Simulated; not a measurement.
# HoNi2Sn, r2SCAN: a self-consistent calculation at fixed positions

Program: an electronic-structure code (development build), plane waves with its own PAW datasets. The cell is a known structure type with other elements put in, then strained and with its atoms displaced. It was generated, and needn't be a real material.

## Input

Lengths are in Å, energies in eV and positions fractional. Keys for the starting density, mixing and convergence are left out.

```yaml
crystal:
  lattice:
    - [0.074857, 3.209042, 3.272974]
    - [3.169917, 0.150071, 3.19776]
    - [3.245378, 3.209289, 0.07461]
  atoms:
    - { symbol: Ho, position: [0.503757, 0.495925, 0.495847] }
    - { symbol: Ni, position: [0.254318, 0.245626, 0.249793] }
    - { symbol: Ni, position: [0.751657, 0.734884, 0.758496] }
    - { symbol: Sn, position: [0.007761, 0.00732, 0.989963] }
kpoints:
  mp_grid: { grid: [5, 5, 5], shift: [0.0, 0.0, 0.5] }
magnetization:
  spin_polarized: false
scf:
  occupations: { method: fermi_dirac, width: 0.0819 }
  lower_state_search: standard
hamiltonian:
  pseudopotentials: { kind: paw }
  xc: r2scan
basis:
  ecutwfc: 500
```

## Result

- Free energy: -29058.4428 eV per cell, -7264.6107 eV per atom (its zero depends on the PAW datasets)
- Energy extrapolated to zero smearing: -29058.2691 eV per cell
- Valence electrons: 71
- k-points at the start of the run: 63
- Spin: not polarised

Electrons near each atom are the smooth valence density's integral over a sphere (radii in Å: Ho 1.40, Ni 1.38, Sn 1.40). The spheres may overlap, only waves up to 11 Å⁻¹ are summed, and the values aren't ionic charges.

| Atom | Electrons |
|---|---|
| Ho 1 | 19.18 |
| Ni 2 | 17.74 |
| Ni 3 | 17.76 |
| Sn 4 | 12.48 |

Long-wave Fourier components of the smooth valence density, as its integral over the cell times exp(-iG·r), in electrons:

| h k l | d, Å | Re | Im |
|---|---|---|---|
| 1 1 1 | 3.773 | -5.40 | -0.74 |
| 0 0 1 | 3.656 | -4.98 | 0.18 |
| 1 0 0 | 3.654 | -6.04 | -0.10 |
| 0 1 0 | 3.540 | -6.72 | -0.87 |
| 1 1 0 | 3.195 | -5.41 | -1.99 |
| 0 1 1 | 3.167 | -5.45 | -0.12 |
| 1 0 1 | 3.129 | -5.47 | 1.41 |
| 2 1 1 | 2.290 | 40.2 | -0.50 |
| 1 1 2 | 2.281 | 40.1 | 0.55 |
| 1 0 -1 | 2.252 | 39.6 | -1.03 |
| 1 2 1 | 2.247 | 39.5 | 1.89 |
| 0 1 -1 | 2.184 | 38.5 | 1.33 |
| 1 -1 0 | 2.175 | 38.4 | -2.32 |
| 2 2 1 | 1.955 | -5.26 | -0.98 |

This state isn't known to be the ground state.
